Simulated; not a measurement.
# SiAg3, PBE: a self-consistent calculation at fixed positions

Program: an electronic-structure code (development build), plane waves with its own PAW datasets. The cell is a known structure type with other elements put in, then strained and with its atoms displaced. It was generated, and needn't be a real material.

## Input

Lengths are in Å, energies in eV and positions fractional. Keys for the starting density, mixing and convergence are left out.

```yaml
crystal:
  lattice:
    - [2.749169, -0.022426, -0.001106]
    - [-0.035994, 4.570739, -0.023837]
    - [-0.001918, -0.025742, 4.799215]
  atoms:
    - { symbol: Si, position: [0.031671, 0.998799, 0.985332] }
    - { symbol: Ag, position: [0.480409, 0.952636, 0.423915] }
    - { symbol: Ag, position: [0.929713, 0.51161, 0.669951] }
    - { symbol: Ag, position: [0.548996, 0.526723, 0.146596] }
kpoints:
  mp_grid: { grid: [7, 4, 4], shift: [0.0, 0.5, 0.0] }
magnetization:
  spin_polarized: false
scf:
  occupations: { method: fermi_dirac }
  lower_state_search: "off"
hamiltonian:
  pseudopotentials: { kind: paw }
  xc: pbe
basis:
  ecutwfc: 420
```

## Result

- Free energy: -23405.3098 eV per cell, -5851.3274 eV per atom (its zero depends on the PAW datasets)
- Energy extrapolated to zero smearing: -23405.2900 eV per cell
- Valence electrons: 61
- k-points at the start of the run: 56
- Spin: not polarised

Electrons near each atom are the smooth valence density's integral over a sphere (radii in Å: Si 1.40, Ag 1.40). The spheres may overlap, only waves up to 11 Å⁻¹ are summed, and the values aren't ionic charges.

| Atom | Electrons |
|---|---|
| Si 1 | 3.38 |
| Ag 2 | 18.47 |
| Ag 3 | 18.33 |
| Ag 4 | 18.49 |

Long-wave Fourier components of the smooth valence density, as its integral over the cell times exp(-iG·r), in electrons:

| h k l | d, Å | Re | Im |
|---|---|---|---|
| 0 0 1 | 4.799 | -9.84 | -5.84 |
| 0 1 0 | 4.570 | -13.9 | 8.40 |
| 0 1 -1 | 3.327 | -14.4 | 4.41 |
| 0 1 1 | 3.292 | -8.86 | -9.59 |
| 1 0 0 | 2.749 | -11.5 | 7.01 |
| 0 0 2 | 2.400 | -2.04 | -10.2 |
| 1 0 -1 | 2.386 | 0.96 | -19.9 |
| 1 0 1 | 2.384 | -2.96 | 21.6 |
| 1 -1 0 | 2.373 | -8.48 | -4.76 |
| 1 1 0 | 2.339 | -9.33 | -12.5 |
| 0 2 0 | 2.285 | 27.4 | 0.83 |
| 0 1 -2 | 2.134 | 12.4 | -22.6 |
| 1 -1 1 | 2.131 | 20.9 | -9.95 |
| 1 -1 -1 | 2.123 | 13.5 | 9.82 |

This state isn't known to be the ground state.
